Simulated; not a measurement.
# NF3, PBE: a self-consistent calculation at fixed positions

Program: an electronic-structure code (development build), plane waves with its own PAW datasets. The system is an isolated atom, molecule or cluster in a periodic box.

## Input

Lengths are in Å, energies in eV and positions fractional. Keys for the starting density, mixing and convergence are left out.

```yaml
crystal:
  lattice:
    - [13.184851, 0.0, 0.0]
    - [0.0, 13.41168, 0.0]
    - [0.0, 0.0, 12.231714]
  atoms:
    - { symbol: "N", position: [0.516904129, 0.516168336, 0.532276958] }
    - { symbol: F, position: [0.566088811, 0.573427463, 0.467723042] }
    - { symbol: F, position: [0.565977397, 0.426572537, 0.523013091] }
    - { symbol: F, position: [0.433911189, 0.495208015, 0.480796107] }
kpoints:
  mp_grid: { grid: [1, 1, 1], shift: [0.0, 0.0, 0.0] }
magnetization:
  spin_polarized: false
scf:
  occupations: { method: gaussian, width: 0.0131 }
  lower_state_search: "off"
hamiltonian:
  pseudopotentials: { kind: paw }
  xc: pbe
basis:
  ecutwfc: 420
```

## Result

- Free energy: -2802.2391 eV per cell, -700.5598 eV per atom (its zero depends on the PAW datasets)
- Energy extrapolated to zero smearing: -2802.2391 eV per cell
- Valence electrons: 26
- k-points at the start of the run: 1
- Spin: not polarised

Electrons near each atom are the smooth valence density's integral over a sphere (radii in Å: N 1.02, F 0.96). The spheres may overlap, only waves up to 11 Å⁻¹ are summed, and the values aren't ionic charges.

| Atom | Electrons |
|---|---|
| N 1 | 6.28 |
| F 2 | 6.94 |
| F 3 | 6.82 |
| F 4 | 6.92 |

Long-wave Fourier components of the smooth valence density, as its integral over the cell times exp(-iG·r), in electrons:

| h k l | d, Å | Re | Im |
|---|---|---|---|
| 0 1 0 | 13.412 | -24.1 | 0.25 |
| 1 0 0 | 13.185 | -23.7 | 3.30 |
| 0 0 1 | 12.232 | -25.1 | -0.23 |
| 1 1 0 | 9.402 | 21.9 | -2.93 |
| 1 -1 0 | 9.402 | 22.1 | -2.41 |
| 0 1 1 | 9.037 | 24.1 | 0.00 |
| 0 1 -1 | 9.037 | 22.3 | -0.40 |
| 1 0 1 | 8.967 | 22.6 | -3.02 |
| 1 0 -1 | 8.967 | 23.2 | -3.30 |
| 1 1 1 | 7.454 | -21.7 | 3.06 |
| 1 1 -1 | 7.454 | -20.6 | 2.46 |
| 1 -1 1 | 7.454 | -20.2 | 1.81 |
| 1 -1 -1 | 7.454 | -22.5 | 2.86 |
| 0 2 0 | 6.706 | 18.9 | -0.46 |

This state isn't known to be the ground state.
